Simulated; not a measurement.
# F6PdZn, LDA with spin-orbit coupling: a self-consistent calculation at fixed positions

Program: an electronic-structure code (development build), plane waves with its own PAW datasets. The cell matches entry 1537400 of the Crystallography Open Database, at 0.985 times its volume per atom.

## Input

Lengths are in Å, energies in eV and positions fractional. Keys for the starting density, mixing and convergence are left out.

```yaml
crystal:
  lattice:
    - [2.462846, 4.265768, 0.0]
    - [-2.462846, 4.265768, 0.0]
    - [0.0, -2.843845, 4.54092]
  atoms:
    - { symbol: F, position: [0.244, 0.624, 0.775] }
    - { symbol: F, position: [0.907, 0.244, 0.775] }
    - { symbol: F, position: [0.624, 0.907, 0.775] }
    - { symbol: F, position: [0.756, 0.376, 0.225] }
    - { symbol: F, position: [0.093, 0.756, 0.225] }
    - { symbol: F, position: [0.376, 0.093, 0.225] }
    - { symbol: Pd, position: [0.0, 0.0, 0.0], spin: 1, spin_axis: [0.0, -0.53077, 0.84751] }
    - { symbol: Zn, position: [0.5, 0.5, 0.5] }
kpoints:
  mp_grid: { grid: [5, 5, 4], shift: [0.0, 0.0, 0.0] }
magnetization:
  noncollinear: true
  spin_orbit: true
scf:
  occupations: { method: fermi_dirac }
hamiltonian:
  pseudopotentials: { kind: paw_fr }
  xc: lda
basis:
  ecutwfc: 420
```

## Result

- Free energy: -14851.5837 eV per cell, -1856.4480 eV per atom (its zero depends on the PAW datasets)
- Energy extrapolated to zero smearing: -14851.5837 eV per cell
- Valence electrons: 72
- k-points at the start of the run: 51
- Spin: spinor wavefunctions, with every site's spin moment under 0.01 μB

Electrons near each atom are the smooth valence density's integral over a sphere (radii in Å: F 0.96, Pd 1.40, Zn 1.40). The spheres may overlap, only waves up to 11 Å⁻¹ are summed, and the values aren't ionic charges.

| Atom | Electrons |
|---|---|
| F 1 | 6.73 |
| F 2 | 6.73 |
| F 3 | 6.73 |
| F 4 | 6.73 |
| F 5 | 6.73 |
| F 6 | 6.73 |
| Pd 7 | 18.99 |
| Zn 8 | 11.36 |

Long-wave Fourier components of the smooth valence density, as its integral over the cell times exp(-iG·r), in electrons:

| h k l | d, Å | Re | Im |
|---|---|---|---|
| 0 0 1 | 4.541 | 10.4 | 0.00 |
| 0 1 0 | 4.071 | 6.06 | 0.00 |
| 1 0 0 | 4.071 | 6.06 | 0.00 |
| 1 1 -1 | 4.071 | 6.06 | 0.00 |
| 0 1 -1 | 3.615 | 25.0 | 0.00 |
| 1 0 -1 | 3.615 | 25.0 | 0.00 |
| 1 1 0 | 3.615 | 25.0 | 0.00 |
| 0 1 1 | 2.662 | 15.7 | 0.00 |
| 1 0 1 | 2.662 | 15.7 | 0.00 |
| 1 1 -2 | 2.662 | 15.7 | 0.00 |
| 1 -1 0 | 2.463 | 3.13 | 0.00 |
| 1 2 -1 | 2.463 | 3.13 | 0.00 |
| 2 1 -1 | 2.463 | 3.13 | 0.00 |
| 0 1 -2 | 2.296 | 0.94 | 0.00 |

This state isn't known to be the ground state.
